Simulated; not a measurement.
# Tl2Zr3Cl2O5, r2SCAN: a self-consistent calculation at fixed positions

Program: an electronic-structure code (development build), plane waves with its own PAW datasets. The cell is a known structure type with other elements put in, then strained and with its atoms displaced. It was generated, and needn't be a real material.

## Input

Lengths are in Å, energies in eV and positions fractional. Keys for the starting density, mixing and convergence are left out.

```yaml
crystal:
  lattice:
    - [-0.039072, 3.892403, -0.072122]
    - [4.021454, -0.039072, -0.00799]
    - [2.014488, 2.136959, -11.604372]
  atoms:
    - { symbol: Tl, position: [0.655152, 0.595215, 0.82439] }
    - { symbol: Tl, position: [0.407166, 0.418296, 0.177749] }
    - { symbol: Zr, position: [0.005484, 0.98891, 0.000817] }
    - { symbol: Zr, position: [0.240242, 0.198627, 0.66915] }
    - { symbol: Zr, position: [0.837269, 0.819475, 0.334396] }
    - { symbol: Cl, position: [0.699023, 0.655662, 0.584941] }
    - { symbol: Cl, position: [0.328657, 0.289696, 0.397443] }
    - { symbol: O, position: [0.46241, 0.514606, 0.975078] }
    - { symbol: O, position: [0.582095, 0.14997, 0.796867] }
    - { symbol: O, position: [0.098061, 0.647902, 0.790158] }
    - { symbol: O, position: [0.397531, 0.885644, 0.199898] }
    - { symbol: O, position: [0.874708, 0.438909, 0.180894] }
kpoints:
  mp_grid: { grid: [5, 5, 2], shift: [0.5, 0.0, 0.5] }
magnetization:
  spin_polarized: false
scf:
  occupations: { method: gaussian, width: 0.0265 }
  lower_state_search: "off"
hamiltonian:
  pseudopotentials: { kind: paw }
  xc: r2scan
basis:
  ecutwfc: 500
```

## Result

- Free energy: -40500.5391 eV per cell, -3375.0449 eV per atom (its zero depends on the PAW datasets)
- Energy extrapolated to zero smearing: -40500.5367 eV per cell
- Valence electrons: 106
- k-points at the start of the run: 25
- Spin: not polarised

Electrons near each atom are the smooth valence density's integral over a sphere (radii in Å: Tl 1.40, Zr 1.40, Cl 1.28, O 0.95). The spheres may overlap, only waves up to 11 Å⁻¹ are summed, and the values aren't ionic charges.

| Atom | Electrons |
|---|---|
| Tl 1 | 13.10 |
| Tl 2 | 12.25 |
| Zr 3 | 9.73 |
| Zr 4 | 9.95 |
| Zr 5 | 9.86 |
| Cl 6 | 6.35 |
| Cl 7 | 6.34 |
| O 8 | 5.83 |
| O 9 | 5.82 |
| O 10 | 5.98 |
| O 11 | 5.79 |
| O 12 | 5.86 |

Long-wave Fourier components of the smooth valence density, as its integral over the cell times exp(-iG·r), in electrons:

| h k l | d, Å | Re | Im |
|---|---|---|---|
| 0 0 1 | 11.558 | 13.3 | 0.70 |
| 0 0 2 | 5.779 | -21.1 | 0.76 |
| 0 1 1 | 3.964 | -3.60 | 0.53 |
| 0 1 0 | 3.958 | -11.4 | 2.07 |
| 1 0 1 | 3.859 | -4.18 | -0.71 |
| 0 0 3 | 3.853 | -4.60 | -0.38 |
| 1 0 0 | 3.813 | -9.58 | 0.23 |
| 0 1 2 | 3.571 | -3.63 | 1.94 |
| 0 1 -1 | 3.558 | -4.92 | 2.70 |
| 1 0 2 | 3.525 | -4.59 | 1.12 |
| 1 0 -1 | 3.422 | -0.07 | 0.66 |
| 0 1 3 | 3.041 | 12.5 | -4.09 |
| 1 0 3 | 3.032 | 10.6 | -9.53 |
| 0 1 -2 | 3.027 | 14.4 | -1.65 |

This state isn't known to be the ground state.
